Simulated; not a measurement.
# Br6Ir2, PBE: a self-consistent calculation at fixed positions

Program: an electronic-structure code (development build), plane waves with its own PAW datasets. The cell is strained, with displaced atoms. It was generated, and needn't be a real material.

## Input

Lengths are in Å, energies in eV and positions fractional. Keys for the starting density, mixing and convergence are left out.

```yaml
crystal:
  lattice:
    - [6.275857, -0.018556, -0.009183]
    - [3.154099, -5.469633, 0.03741]
    - [2.033654, 0.039957, -5.865209]
  atoms:
    - { symbol: Br, position: [0.423423, 0.654801, 0.220678] }
    - { symbol: Br, position: [0.927698, 0.640284, 0.780952] }
    - { symbol: Br, position: [0.571419, 0.346942, 0.778946] }
    - { symbol: Br, position: [0.05769, 0.355065, 0.229745] }
    - { symbol: Ir, position: [0.165916, 0.664682, 0.002024] }
    - { symbol: Ir, position: [0.813805, 0.345321, 0.006561] }
    - { symbol: Br, position: [0.222467, 0.000471, 0.776512] }
    - { symbol: Br, position: [0.759468, 0.001241, 0.230972] }
kpoints:
  mp_grid: { grid: [4, 4, 3], shift: [0.0, 0.5, 0.5] }
magnetization:
  spin_polarized: false
scf:
  occupations: { method: methfessel_paxton, width: 0.0136 }
  lower_state_search: "off"
hamiltonian:
  pseudopotentials: { kind: paw }
  xc: pbe
basis:
  ecutwfc: 420
```

## Result

- Free energy: -40571.2723 eV per cell, -5071.4090 eV per atom (its zero depends on the PAW datasets)
- Energy extrapolated to zero smearing: -40571.2723 eV per cell
- Valence electrons: 76
- k-points at the start of the run: 24
- Spin: not polarised

Electrons near each atom are the smooth valence density's integral over a sphere (radii in Å: Br 1.40, Ir 1.40). The spheres may overlap, only waves up to 11 Å⁻¹ are summed, and the values aren't ionic charges.

| Atom | Electrons |
|---|---|
| Br 1 | 6.35 |
| Br 2 | 6.28 |
| Br 3 | 6.29 |
| Br 4 | 6.24 |
| Ir 5 | 16.23 |
| Ir 6 | 16.30 |
| Br 7 | 6.18 |
| Br 8 | 6.18 |

Long-wave Fourier components of the smooth valence density, as the integral over the cell of the density times exp(-iG·r), in electrons:

| h k l | d, Å | Re | Im |
|---|---|---|---|
| 0 0 1 | 5.862 | 34.4 | -0.88 |
| 0 1 0 | 5.460 | -17.2 | 0.36 |
| 1 1 0 | 5.232 | 15.5 | 0.07 |
| 1 0 0 | 5.185 | 13.8 | 1.15 |
| 1 0 1 | 4.619 | 13.6 | 0.62 |
| 1 1 1 | 4.604 | 14.0 | 0.15 |
| 0 1 -1 | 4.027 | -13.7 | 0.40 |
| 0 1 1 | 3.965 | -13.6 | 0.86 |
| 1 1 -1 | 3.448 | 11.5 | 0.44 |
| 1 0 -1 | 3.415 | 8.47 | 0.66 |
| 1 2 0 | 3.116 | -19.4 | 0.10 |
| 1 -1 0 | 3.087 | -20.3 | -1.91 |
| 2 1 1 | 3.084 | 18.7 | 1.33 |
| 1 -1 1 | 2.966 | -3.49 | -1.02 |

This state isn't known to be the ground state.
